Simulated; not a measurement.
# CuO4H4, BLYP +U: a self-consistent calculation at fixed positions

Program: an electronic-structure code (development build), plane waves with its own PAW datasets. The cell is a crystal's, with a point defect. It was generated, and needn't be a real material.

## Input

Lengths are in Å, energies in eV and positions fractional. Keys for the starting density, mixing and convergence are left out.

```yaml
crystal:
  lattice:
    - [3.000565, 0.004945, 0.045841]
    - [1.491395, -5.223979, 0.077212]
    - [-0.081762, 0.05388, -5.281255]
  atoms:
    - { symbol: Cu, position: [0.178854, 0.635901, 0.749966], spin: 1.0 }
    - { symbol: O, position: [0.568891, 0.878192, 0.740059] }
    - { symbol: O, position: [0.438823, 0.117335, 0.247812] }
    - { symbol: O, position: [0.798475, 0.398338, 0.803011] }
    - { symbol: O, position: [0.208947, 0.593953, 0.308688] }
    - { symbol: H, position: [0.50629, 0.993912, 0.585019] }
    - { symbol: H, position: [0.488013, 0.013626, 0.082164] }
    - { symbol: H, position: [0.908333, 0.197821, 0.807522] }
    - { symbol: H, position: [0.100254, 0.797612, 0.309007] }
kpoints:
  mp_grid: { grid: [6, 4, 4], shift: [0.5, 0.0, 0.0] }
magnetization:
  spin_polarized: true
scf:
  occupations: { method: cold, width: 0.0493 }
  lower_state_search: "off"
hamiltonian:
  pseudopotentials: { kind: paw }
  xc: blyp
  hubbard:
    projectors: all-electron-ortho-atomic
    sites: [{ l: d, u_eff: 4.89, site: 0 }]
    double_counting: amf
basis:
  ecutwfc: 420
```

## Result

- Free energy: -8969.1080 eV per cell, -996.5676 eV per atom (its zero depends on the PAW datasets)
- Energy extrapolated to zero smearing: -8969.1078 eV per cell
- Valence electrons: 47
- k-points at the start of the run: 48
- Spin: collinear
- Total spin moment of the cell: about -1.0 μB

Electrons near each atom are the smooth valence density's integral over a sphere (radii in Å: Cu 1.40, O 0.95, H 0.66). The spheres may overlap, only waves up to 11 Å⁻¹ are summed, and the values aren't ionic charges. The spin moments are the program's own, from other spheres that don't overlap.

| Atom | Electrons | Spin moment, μB |
|---|---|---|
| Cu 1 | 18.75 | 0.61 |
| O 2 | 5.81 | 0.01 |
| O 3 | 5.52 | -0.30 |
| O 4 | 5.73 | -0.04 |
| O 5 | 5.47 | -0.34 |
| H 6 | 0.90 | 0.00 |
| H 7 | 0.94 | 0.00 |
| H 8 | 0.85 | 0.01 |
| H 9 | 0.85 | 0.01 |

Eigenvalues of the Hubbard occupation matrices (spin up; spin down):

- Cu 1 3d: 0.92 0.94 0.99 0.99 0.99; 0.27 0.99 0.99 1.00 1.00

Long-wave Fourier components of the smooth valence density, as its integral over the cell times exp(-iG·r), in electrons:

| h k l | d, Å | Re | Im |
|---|---|---|---|
| 0 0 1 | 5.279 | -0.45 | 17.0 |
| 0 1 0 | 5.226 | -10.2 | 12.6 |
| 0 1 -1 | 3.753 | 12.2 | 7.49 |
| 0 1 1 | 3.676 | -12.1 | -12.9 |
| 1 0 0 | 2.886 | 0.40 | -12.5 |
| 1 1 0 | 2.880 | 0.07 | 12.9 |
| 0 0 2 | 2.639 | -27.8 | 4.32 |
| 0 2 0 | 2.613 | 1.54 | -13.0 |
| 1 1 -1 | 2.567 | 2.24 | -7.79 |
| 1 0 -1 | 2.558 | -1.14 | -3.32 |
| 1 0 1 | 2.507 | 1.54 | 8.39 |
| 1 1 1 | 2.492 | -2.08 | 2.50 |
| 0 1 -2 | 2.376 | 7.39 | -4.79 |
| 0 2 -1 | 2.361 | 0.73 | 4.00 |

This state isn't known to be the ground state.
